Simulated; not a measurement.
# H4Cl4, BLYP: a self-consistent calculation at fixed positions

Program: an electronic-structure code (development build), plane waves with its own PAW datasets. The cell is strained, with displaced atoms. It was generated, and needn't be a real material.

## Input

Lengths are in Å, energies in eV and positions fractional. Keys for the starting density, mixing and convergence are left out.

```yaml
crystal:
  lattice:
    - [-2.733703, 2.623033, 5.413093]
    - [2.70772, -2.796522, 5.486847]
    - [2.84263, 2.831696, -0.049868]
  atoms:
    - { symbol: H, position: [0.998007, 0.992438, 0.971207] }
    - { symbol: H, position: [0.989353, 0.505561, 0.50421] }
    - { symbol: H, position: [0.496828, 0.986701, 0.485338] }
    - { symbol: H, position: [0.499587, 0.486509, 0.029142] }
    - { symbol: Cl, position: [0.249183, 0.251891, 0.010068] }
    - { symbol: Cl, position: [0.243669, 0.752441, 0.48705] }
    - { symbol: Cl, position: [0.753359, 0.24794, 0.473363] }
    - { symbol: Cl, position: [0.739455, 0.762515, 0.003338] }
kpoints:
  mp_grid: { grid: [3, 3, 5], shift: [0.5, 0.0, 0.5] }
magnetization:
  spin_polarized: false
scf:
  occupations: { method: cold, width: 0.0215 }
  lower_state_search: "off"
hamiltonian:
  pseudopotentials: { kind: paw }
  xc: blyp
total_charge: 2
basis:
  ecutwfc: 420
```

## Result

- Free energy: -4388.8694 eV per cell, -548.6087 eV per atom (its zero depends on the PAW datasets)
- Energy extrapolated to zero smearing: -4388.8696 eV per cell
- Valence electrons: 30
- k-points at the start of the run: 23
- Spin: not polarised

Electrons near each atom are the smooth valence density's integral over a sphere (radii in Å: H 0.66, Cl 1.28). The spheres may overlap, only waves up to 11 Å⁻¹ are summed, and the values aren't ionic charges.

| Atom | Electrons |
|---|---|
| H 1 | 0.26 |
| H 2 | 0.26 |
| H 3 | 0.26 |
| H 4 | 0.26 |
| Cl 5 | 5.69 |
| Cl 6 | 5.69 |
| Cl 7 | 5.69 |
| Cl 8 | 5.70 |

Long-wave Fourier components of the smooth valence density, as its integral over the cell times exp(-iG·r), in electrons:

| h k l | d, Å | Re | Im |
|---|---|---|---|
| 0 1 0 | 6.334 | 0.56 | 0.04 |
| 1 0 0 | 6.221 | -0.01 | 0.03 |
| 1 1 0 | 5.448 | 0.00 | 0.21 |
| 0 0 1 | 4.011 | 0.06 | -1.59 |
| 1 -1 0 | 3.839 | -0.03 | 0.54 |
| 0 1 -1 | 3.406 | 0.67 | -0.21 |
| 1 0 -1 | 3.399 | -0.64 | -0.17 |
| 0 1 1 | 3.372 | -0.35 | -0.02 |
| 1 0 1 | 3.344 | -0.29 | 0.23 |
| 1 2 0 | 3.308 | -0.29 | -0.10 |
| 1 1 -1 | 3.270 | -13.2 | 0.75 |
| 2 1 0 | 3.259 | 0.57 | 0.02 |
| 1 1 1 | 3.192 | -12.9 | -0.42 |
| 0 2 0 | 3.167 | -12.8 | 0.87 |

This state isn't known to be the ground state.
